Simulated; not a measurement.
# SrHGeGa, r2SCAN: a self-consistent calculation at fixed positions

Program: an electronic-structure code (development build), plane waves with its own PAW datasets. The cell is a slab in vacuum. It was generated, and needn't be a real material.

## Input

Lengths are in Å, energies in eV and positions fractional. Keys for the starting density, mixing and convergence are left out.

```yaml
crystal:
  lattice:
    - [4.282026, 0.0, 0.0]
    - [-0.019768, 5.023746, 0.0]
    - [0.0, 0.0, 19.50415895]
  atoms:
    - { symbol: Sr, position: [0.419751, 0.019526, 0.56419551] }
    - { symbol: H, position: [0.405561, 0.901083, 0.43580449] }
    - { symbol: Ge, position: [0.904205, 0.431991, 0.51163024] }
    - { symbol: Ga, position: [0.396611, 0.550109, 0.43992796] }
kpoints:
  mp_grid: { grid: [4, 4, 1], shift: [0.0, 0.5, 0.0] }
magnetization:
  spin_polarized: false
scf:
  occupations: { method: fermi_dirac }
  lower_state_search: "off"
hamiltonian:
  pseudopotentials: { kind: paw }
  xc: r2scan
efield:
  axis: 3
  dipole_correction: true
basis:
  ecutwfc: 500
```

## Result

- Free energy: -11663.2764 eV per cell, -2915.8191 eV per atom (its zero depends on the PAW datasets)
- Energy extrapolated to zero smearing: -11663.2286 eV per cell
- Valence electrons: 38
- k-points at the start of the run: 8
- Spin: not polarised

Electrons near each atom are the smooth valence density's integral over a sphere (radii in Å: Sr 1.40, H 0.66, Ge 1.40, Ga 1.40). The spheres may overlap, only waves up to 11 Å⁻¹ are summed, and the values aren't ionic charges.

| Atom | Electrons |
|---|---|
| Sr 1 | 7.99 |
| H 2 | 0.62 |
| Ge 3 | 12.84 |
| Ga 4 | 11.86 |

Long-wave Fourier components of the smooth valence density, as the integral over the cell of the density times exp(-iG·r), in electrons:

| h k l | d, Å | Re | Im |
|---|---|---|---|
| 0 0 1 | 19.504 | -35.7 | -0.37 |
| 0 0 2 | 9.752 | 29.5 | 0.81 |
| 0 0 3 | 6.501 | -20.9 | -1.22 |
| 0 1 0 | 5.024 | -13.8 | -1.96 |
| 0 0 4 | 4.876 | 12.0 | 1.35 |
| 0 1 1 | 4.865 | 15.8 | 7.43 |
| 0 1 -1 | 4.865 | 11.4 | -3.18 |
| 0 1 2 | 4.466 | -16.8 | -12.0 |
| 0 1 -2 | 4.466 | -8.92 | 6.85 |
| 1 0 0 | 4.282 | -5.02 | -3.31 |
| 1 0 1 | 4.182 | 2.10 | 4.55 |
| 1 0 -1 | 4.182 | 5.78 | 0.63 |
| 0 1 3 | 3.975 | 16.8 | 14.7 |
| 0 1 -3 | 3.975 | 6.58 | -8.30 |

This state isn't known to be the ground state.
